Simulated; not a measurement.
# F6AuZn, BLYP: a self-consistent calculation at fixed positions

Program: an electronic-structure code (development build), plane waves with its own PAW datasets. The cell is a known structure type with other elements put in, then strained and with its atoms displaced. It was generated, and needn't be a real material.

## Input

Lengths are in Å, energies in eV and positions fractional. Keys for the starting density, mixing and convergence are left out.

```yaml
crystal:
  lattice:
    - [2.489756, 4.463046, -0.167001]
    - [-2.559453, 4.503286, -0.18156]
    - [0.036654, -3.174299, 4.772879]
  atoms:
    - { symbol: F, position: [0.196983, 0.637333, 0.742162] }
    - { symbol: F, position: [0.895881, 0.238795, 0.770829] }
    - { symbol: F, position: [0.635913, 0.907063, 0.743427] }
    - { symbol: F, position: [0.737144, 0.348558, 0.195618] }
    - { symbol: F, position: [0.038349, 0.764648, 0.206453] }
    - { symbol: F, position: [0.379684, 0.087463, 0.220613] }
    - { symbol: Au, position: [0.0238, 0.0217, 0.026205] }
    - { symbol: Zn, position: [0.515875, 0.428957, 0.46519] }
kpoints:
  mp_grid: { grid: [4, 4, 4], shift: [0.5, 0.5, 0.0] }
magnetization:
  spin_polarized: false
scf:
  occupations: { method: fermi_dirac, width: 0.0255 }
  lower_state_search: "off"
hamiltonian:
  pseudopotentials: { kind: paw }
  xc: blyp
basis:
  ecutwfc: 420
```

## Result

- Free energy: -21360.1032 eV per cell, -2670.0129 eV per atom (its zero depends on the PAW datasets)
- Energy extrapolated to zero smearing: -21360.0962 eV per cell
- Valence electrons: 73
- k-points at the start of the run: 32
- Spin: not polarised

Electrons near each atom are the smooth valence density's integral over a sphere (radii in Å: F 0.96, Au 1.40, Zn 1.40). The spheres may overlap, only waves up to 11 Å⁻¹ are summed, and the values aren't ionic charges.

| Atom | Electrons |
|---|---|
| F 1 | 6.70 |
| F 2 | 6.73 |
| F 3 | 6.68 |
| F 4 | 6.84 |
| F 5 | 6.66 |
| F 6 | 6.99 |
| Au 7 | 19.38 |
| Zn 8 | 11.28 |

Long-wave Fourier components of the smooth valence density, as its integral over the cell times exp(-iG·r), in electrons:

| h k l | d, Å | Re | Im |
|---|---|---|---|
| 0 0 1 | 4.646 | 10.3 | -3.79 |
| 1 1 -1 | 4.359 | 7.53 | -3.80 |
| 0 1 0 | 4.167 | 9.20 | -6.09 |
| 1 0 0 | 4.128 | 8.42 | 1.91 |
| 0 1 -1 | 3.811 | 26.0 | 1.47 |
| 1 0 -1 | 3.759 | 25.6 | -3.07 |
| 1 1 0 | 3.636 | 23.5 | 3.05 |
| 1 1 -2 | 2.860 | 15.7 | -2.68 |
| 0 1 1 | 2.682 | 12.7 | -0.37 |
| 1 0 1 | 2.680 | 16.7 | 0.50 |
| 1 2 -1 | 2.585 | 4.73 | 1.33 |
| 2 1 -1 | 2.550 | 0.97 | -3.27 |
| 1 -1 0 | 2.524 | 2.57 | -6.15 |
| 0 1 -2 | 2.406 | -2.58 | 1.34 |

This state isn't known to be the ground state.
